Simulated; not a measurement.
# Hf4Co8, PBE: a self-consistent calculation at fixed positions

Program: an electronic-structure code (development build), plane waves with its own PAW datasets. The cell is a slab in vacuum. It was generated, and needn't be a real material.

## Input

Lengths are in Å, energies in eV and positions fractional. Keys for the starting density, mixing and convergence are left out.

```yaml
crystal:
  lattice:
    - [4.840485, 0.0, 0.0]
    - [0.114056, 4.921594, 0.0]
    - [0.0, 0.0, 15.703493]
  atoms:
    - { symbol: Hf, position: [0.919381, 0.065367, 0.031198] }
    - { symbol: Hf, position: [0.422733, 0.545511, 0.245422] }
    - { symbol: Hf, position: [0.9425, 0.56731, 0.129774] }
    - { symbol: Hf, position: [0.423311, 0.067683, 0.358588] }
    - { symbol: Co, position: [0.44886, 0.818778, 0.081567] }
    - { symbol: Co, position: [0.952814, 0.338708, 0.312738] }
    - { symbol: Co, position: [0.194136, 0.038578, 0.184039] }
    - { symbol: Co, position: [0.678159, 0.535276, 0.411574] }
    - { symbol: Co, position: [0.430258, 0.293853, 0.066491] }
    - { symbol: Co, position: [0.929331, 0.786841, 0.308285] }
    - { symbol: Co, position: [0.668606, 0.082151, 0.195916] }
    - { symbol: Co, position: [0.176097, 0.535189, 0.416112] }
kpoints:
  mp_grid: { grid: [4, 4, 1], shift: [0.0, 0.0, 0.0] }
magnetization:
  spin_polarized: false
scf:
  occupations: { method: fermi_dirac }
  lower_state_search: "off"
hamiltonian:
  pseudopotentials: { kind: paw }
  xc: pbe
basis:
  ecutwfc: 420
```

## Result

- Free energy: -103890.1977 eV per cell, -8657.5165 eV per atom (its zero depends on the PAW datasets)
- Energy extrapolated to zero smearing: -103889.8785 eV per cell
- Valence electrons: 240
- k-points at the start of the run: 10
- Spin: not polarised

Electrons near each atom are the smooth valence density's integral over a sphere (radii in Å: Hf 1.40, Co 1.39). The spheres may overlap, only waves up to 11 Å⁻¹ are summed, and the values aren't ionic charges.

| Atom | Electrons |
|---|---|
| Hf 1 | 23.94 |
| Hf 2 | 24.02 |
| Hf 3 | 23.99 |
| Hf 4 | 23.88 |
| Co 5 | 16.84 |
| Co 6 | 17.13 |
| Co 7 | 17.00 |
| Co 8 | 16.70 |
| Co 9 | 16.68 |
| Co 10 | 16.92 |
| Co 11 | 16.93 |
| Co 12 | 16.73 |

Long-wave Fourier components of the smooth valence density, as its integral over the cell times exp(-iG·r), in electrons:

| h k l | d, Å | Re | Im |
|---|---|---|---|
| 0 0 1 | 15.704 | 28.3 | -164 |
| 0 0 2 | 7.852 | -20.9 | -8.32 |
| 0 0 3 | 5.234 | 26.6 | -49.3 |
| 0 1 0 | 4.922 | -5.13 | -5.94 |
| 1 0 0 | 4.839 | -1.19 | -3.23 |
| 0 1 1 | 4.696 | 31.0 | 0.43 |
| 0 1 -1 | 4.696 | 31.6 | -15.7 |
| 1 0 1 | 4.625 | 2.74 | 10.7 |
| 1 0 -1 | 4.625 | 13.2 | 1.97 |
| 0 1 2 | 4.170 | 7.01 | -23.2 |
| 0 1 -2 | 4.170 | 4.00 | 12.0 |
| 1 0 2 | 4.120 | 6.65 | 2.59 |
| 1 0 -2 | 4.120 | 2.76 | 7.62 |
| 0 0 4 | 3.926 | -25.0 | -21.5 |

This state isn't known to be the ground state.
